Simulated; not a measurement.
# Sr, a composed functional: a self-consistent calculation at fixed positions

Program: an electronic-structure code (development build), plane waves with its own PAW datasets. The cell is a known structure type with other elements put in, then strained and with its atoms displaced. It was generated, and needn't be a real material.

## Input

Lengths are in Å, energies in eV and positions fractional. Keys for the starting density, mixing and convergence are left out.

```yaml
crystal:
  lattice:
    - [0.04979, 2.507233, 2.341513]
    - [2.487652, -0.02391, 2.415213]
    - [2.529036, 2.622317, -0.065295]
  atoms:
    - { symbol: Sr, position: [0.977585, 0.015948, 0.020568] }
kpoints:
  mp_grid: { grid: [6, 6, 6], shift: [0.0, 0.0, 0.5] }
magnetization:
  spin_polarized: false
scf:
  occupations: { method: fermi_dirac }
  lower_state_search: "off"
hamiltonian:
  pseudopotentials: { kind: paw }
  xc:
    exchange: { pbe: { weight: 1.0, kappa: 0.942, mu: 0.1757 } }
    correlation: lyp
basis:
  ecutwfc: 420
```

## Result

- Free energy: -3517.4357 eV per cell, -3517.4357 eV per atom (its zero depends on the PAW datasets)
- Energy extrapolated to zero smearing: -3517.4189 eV per cell
- Valence electrons: 10
- k-points at the start of the run: 108
- Spin: not polarised

Electrons near each atom are the smooth valence density's integral over a sphere (radii in Å: Sr 1.40). The spheres may overlap, only waves up to 11 Å⁻¹ are summed, and the values aren't ionic charges.

| Atom | Electrons |
|---|---|
| Sr 1 | 8.24 |

Long-wave Fourier components of the smooth valence density, as its integral over the cell times exp(-iG·r), in electrons:

| h k l | d, Å | Re | Im |
|---|---|---|---|
| 0 0 1 | 2.955 | 4.42 | -0.57 |
| 0 1 0 | 2.894 | 4.33 | -0.44 |
| 1 1 1 | 2.854 | 4.26 | -0.38 |
| 1 0 0 | 2.782 | 4.12 | 0.58 |
| 1 0 1 | 2.572 | 3.80 | 0.04 |
| 0 1 1 | 2.482 | 3.52 | -0.82 |
| 1 1 0 | 2.408 | 3.45 | 0.14 |
| 1 1 2 | 1.819 | 1.74 | -0.39 |
| 0 1 -1 | 1.809 | 1.74 | 0.05 |
| 1 -1 0 | 1.755 | 1.52 | 0.37 |
| 1 2 1 | 1.733 | 1.45 | -0.28 |
| 1 0 -1 | 1.724 | 1.40 | 0.39 |
| 2 1 1 | 1.711 | 1.41 | 0.07 |
| 1 0 2 | 1.577 | 0.99 | -0.12 |

This state isn't known to be the ground state.
